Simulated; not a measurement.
# CuCd2P2O8, revPBE: a self-consistent calculation at fixed positions

Program: an electronic-structure code (development build), plane waves with its own PAW datasets. The cell is a slab in vacuum. It was generated, and needn't be a real material.

## Input

Lengths are in Å, energies in eV and positions fractional. Keys for the starting density, mixing and convergence are left out.

```yaml
crystal:
  lattice:
    - [6.513833, 0.0, 0.0]
    - [1.62257, -5.507498, 0.0]
    - [0.0, 0.0, 20.52894977]
  atoms:
    - { symbol: Cu, position: [0.001717, 0.158514, 0.50379097] }
    - { symbol: Cd, position: [0.283826, 0.5494, 0.56867797] }
    - { symbol: Cd, position: [0.702909, 0.746615, 0.43001394] }
    - { symbol: P, position: [0.78124, 0.572424, 0.58595057] }
    - { symbol: P, position: [0.196223, 0.711673, 0.41404943] }
    - { symbol: O, position: [0.328694, 0.466741, 0.44835225] }
    - { symbol: O, position: [0.685863, 0.799472, 0.54090388] }
    - { symbol: O, position: [0.150732, 0.940211, 0.56900792] }
    - { symbol: O, position: [0.854481, 0.353217, 0.42814837] }
    - { symbol: O, position: [0.013526, 0.445298, 0.55203869] }
    - { symbol: O, position: [0.017746, 0.853496, 0.44907237] }
    - { symbol: O, position: [0.632873, 0.409155, 0.57852032] }
    - { symbol: O, position: [0.346839, 0.919793, 0.41994797] }
kpoints:
  mp_grid: { grid: [3, 3, 1], shift: [0.5, 0.0, 0.0] }
magnetization:
  spin_polarized: false
scf:
  occupations: { method: gaussian, width: 0.1213 }
  lower_state_search: "off"
hamiltonian:
  pseudopotentials: { kind: paw }
  xc: revpbe
efield:
  axis: 3
  dipole_correction: true
basis:
  ecutwfc: 420
```

## Result

- Free energy: -29205.8520 eV per cell, -2246.6040 eV per atom (its zero depends on the PAW datasets)
- Energy extrapolated to zero smearing: -29205.8114 eV per cell
- Valence electrons: 117
- k-points at the start of the run: 5
- Spin: not polarised

Electrons near each atom are the smooth valence density's integral over a sphere (radii in Å: Cu 1.40, Cd 1.40, P 1.39, O 0.95). The spheres may overlap, only waves up to 11 Å⁻¹ are summed, and the values aren't ionic charges.

| Atom | Electrons |
|---|---|
| Cu 1 | 18.75 |
| Cd 2 | 18.72 |
| Cd 3 | 18.59 |
| P 4 | 7.64 |
| P 5 | 7.85 |
| O 6 | 5.70 |
| O 7 | 5.76 |
| O 8 | 5.46 |
| O 9 | 5.41 |
| O 10 | 5.81 |
| O 11 | 5.99 |
| O 12 | 5.81 |
| O 13 | 5.57 |

Long-wave Fourier components of the smooth valence density, as the integral over the cell of the density times exp(-iG·r), in electrons:

| h k l | d, Å | Re | Im |
|---|---|---|---|
| 0 0 1 | 20.529 | -107 | -0.21 |
| 0 0 2 | 10.264 | 80.4 | 0.14 |
| 0 0 3 | 6.843 | -44.3 | 0.37 |
| 1 0 0 | 6.248 | 16.5 | -1.87 |
| 1 0 1 | 5.978 | -9.36 | 2.52 |
| 1 0 -1 | 5.978 | -24.2 | 0.89 |
| 0 1 0 | 5.508 | -14.8 | 16.8 |
| 1 0 2 | 5.337 | 3.82 | -2.77 |
| 1 0 -2 | 5.337 | 31.2 | 0.32 |
| 0 1 1 | 5.319 | 18.8 | -22.8 |
| 0 1 -1 | 5.319 | 6.03 | -5.00 |
| 0 0 4 | 5.132 | 7.98 | -1.33 |
| 1 1 0 | 4.870 | 7.43 | -13.6 |
| 0 1 2 | 4.853 | -17.2 | 21.4 |

This state isn't known to be the ground state.
